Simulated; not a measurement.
# K3Cl3Au2Sb4, r2SCAN: a self-consistent calculation at fixed positions

Program: an electronic-structure code (development build), plane waves with its own PAW datasets. The cell is a stack of two films. It was generated, and needn't be a real material.

## Input

Lengths are in Å, energies in eV and positions fractional. Keys for the starting density, mixing and convergence are left out.

```yaml
crystal:
  lattice:
    - [4.689152, 0.00234, 0.0088]
    - [-0.00234, -4.69078, 0.000151]
    - [0.032314, -0.000555, 17.190484]
  atoms:
    - { symbol: K, position: [0.311283, 0.990814, 0.089172] }
    - { symbol: K, position: [0.758991, 0.557289, 0.261453] }
    - { symbol: K, position: [0.237815, 0.055674, 0.466614] }
    - { symbol: Cl, position: [0.700768, 0.521627, 0.081233] }
    - { symbol: Cl, position: [0.251893, 0.971673, 0.284296] }
    - { symbol: Cl, position: [0.824691, 0.553418, 0.475039] }
    - { symbol: Au, position: [0.335945, 0.857492, 0.653107] }
    - { symbol: Au, position: [0.89083, 0.350095, 0.860283] }
    - { symbol: Sb, position: [0.398351, 0.382626, 0.736146] }
    - { symbol: Sb, position: [0.877197, 0.899021, 0.923814] }
    - { symbol: Sb, position: [0.868866, 0.87349, 0.742859] }
    - { symbol: Sb, position: [0.390797, 0.26888, 0.935186] }
kpoints:
  mp_grid: { grid: [4, 4, 1], shift: [0.0, 0.5, 0.5] }
magnetization:
  spin_polarized: false
scf:
  occupations: { method: fermi_dirac }
  lower_state_search: "off"
hamiltonian:
  pseudopotentials: { kind: paw }
  xc: r2scan
total_charge: 1
basis:
  ecutwfc: 500
```

## Result

- Free energy: -60215.7281 eV per cell, -5017.9773 eV per atom (its zero depends on the PAW datasets)
- Energy extrapolated to zero smearing: -60215.6716 eV per cell
- Valence electrons: 145
- k-points at the start of the run: 8
- Spin: not polarised

Electrons near each atom are the smooth valence density's integral over a sphere (radii in Å: K 1.40, Cl 1.28, Au 1.40, Sb 1.40). The spheres may overlap, only waves up to 11 Å⁻¹ are summed, and the values aren't ionic charges.

| Atom | Electrons |
|---|---|
| K 1 | 7.86 |
| K 2 | 7.80 |
| K 3 | 7.80 |
| Cl 4 | 6.19 |
| Cl 5 | 6.19 |
| Cl 6 | 6.13 |
| Au 7 | 17.80 |
| Au 8 | 18.12 |
| Sb 9 | 12.97 |
| Sb 10 | 13.22 |
| Sb 11 | 12.97 |
| Sb 12 | 13.07 |

Long-wave Fourier components of the smooth valence density, as its integral over the cell times exp(-iG·r), in electrons:

| h k l | d, Å | Re | Im |
|---|---|---|---|
| 0 0 1 | 17.190 | 21.7 | 45.0 |
| 0 0 2 | 8.595 | -12.7 | 15.0 |
| 0 0 3 | 5.730 | 5.79 | 3.59 |
| 0 1 0 | 4.691 | 9.67 | -0.66 |
| 1 0 0 | 4.689 | 1.03 | -2.80 |
| 1 0 1 | 4.528 | 5.83 | 18.6 |
| 0 1 1 | 4.525 | -0.20 | -13.9 |
| 0 1 -1 | 4.525 | -8.74 | -21.3 |
| 1 0 -1 | 4.519 | 4.25 | 12.9 |
| 0 0 4 | 4.298 | 3.95 | 24.2 |
| 1 0 2 | 4.123 | -20.1 | 20.9 |
| 0 1 2 | 4.118 | 30.1 | -18.1 |
| 0 1 -2 | 4.117 | -19.3 | 0.21 |
| 1 0 -2 | 4.110 | 22.1 | -26.0 |

This state isn't known to be the ground state.
